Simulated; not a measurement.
# F6Ge2Cu2, PBE: a self-consistent calculation at fixed positions

Program: an electronic-structure code (development build), plane waves with its own PAW datasets. The cell is a known structure type with other elements put in, then strained and with its atoms displaced. It was generated, and needn't be a real material.

## Input

Lengths are in Å, energies in eV and positions fractional. Keys for the starting density, mixing and convergence are left out.

```yaml
crystal:
  lattice:
    - [5.102996, 0.020937, -0.011081]
    - [0.037075, 8.810733, -0.030593]
    - [-0.006764, -0.010546, 3.016803]
  atoms:
    - { symbol: F, position: [0.833618, 0.161162, 0.480326] }
    - { symbol: F, position: [0.199585, 0.647542, 0.48302] }
    - { symbol: F, position: [0.360041, 0.01145, 0.055917] }
    - { symbol: F, position: [0.702935, 0.517695, 0.96664] }
    - { symbol: Ge, position: [0.070103, 0.003979, 0.458185] }
    - { symbol: Ge, position: [0.918019, 0.513005, 0.443741] }
    - { symbol: Cu, position: [0.485053, 0.243757, 0.966705] }
    - { symbol: Cu, position: [0.508531, 0.749069, 0.085299] }
    - { symbol: F, position: [0.839718, 0.842401, 0.516986] }
    - { symbol: F, position: [0.187755, 0.345861, 0.524058] }
kpoints:
  mp_grid: { grid: [4, 2, 6], shift: [0.0, 0.5, 0.5] }
magnetization:
  spin_polarized: false
scf:
  occupations: { method: fermi_dirac }
  lower_state_search: "off"
hamiltonian:
  pseudopotentials: { kind: paw }
  xc: pbe
basis:
  ecutwfc: 420
```

## Result

- Free energy: -26684.6985 eV per cell, -2668.4699 eV per atom (its zero depends on the PAW datasets)
- Energy extrapolated to zero smearing: -26684.6884 eV per cell
- Valence electrons: 108
- k-points at the start of the run: 24
- Spin: not polarised

Electrons near each atom are the smooth valence density's integral over a sphere (radii in Å: F 0.96, Ge 1.40, Cu 1.40). The spheres may overlap, only waves up to 11 Å⁻¹ are summed, and the values aren't ionic charges.

| Atom | Electrons |
|---|---|
| F 1 | 6.71 |
| F 2 | 6.71 |
| F 3 | 6.71 |
| F 4 | 6.80 |
| Ge 5 | 13.46 |
| Ge 6 | 13.64 |
| Cu 7 | 18.05 |
| Cu 8 | 18.05 |
| F 9 | 6.70 |
| F 10 | 6.67 |

Long-wave Fourier components of the smooth valence density, as its integral over the cell times exp(-iG·r), in electrons:

| h k l | d, Å | Re | Im |
|---|---|---|---|
| 0 1 0 | 8.810 | 0.09 | 0.75 |
| 1 0 0 | 5.103 | -7.85 | 0.13 |
| 1 1 0 | 4.432 | -5.22 | -8.18 |
| 0 2 0 | 4.405 | -7.66 | -6.15 |
| 1 -1 0 | 4.400 | 2.53 | -8.72 |
| 1 2 0 | 3.348 | 39.8 | 2.41 |
| 1 -2 0 | 3.321 | 38.1 | 0.46 |
| 0 0 1 | 3.017 | -2.81 | -10.8 |
| 0 3 0 | 2.937 | -1.35 | 3.08 |
| 0 1 -1 | 2.860 | -9.79 | 0.23 |
| 0 1 1 | 2.848 | 10.8 | -3.82 |
| 1 0 -1 | 2.602 | -52.0 | 0.43 |
| 1 0 1 | 2.592 | -53.6 | 1.16 |
| 1 3 0 | 2.554 | -3.03 | -31.3 |

This state isn't known to be the ground state.
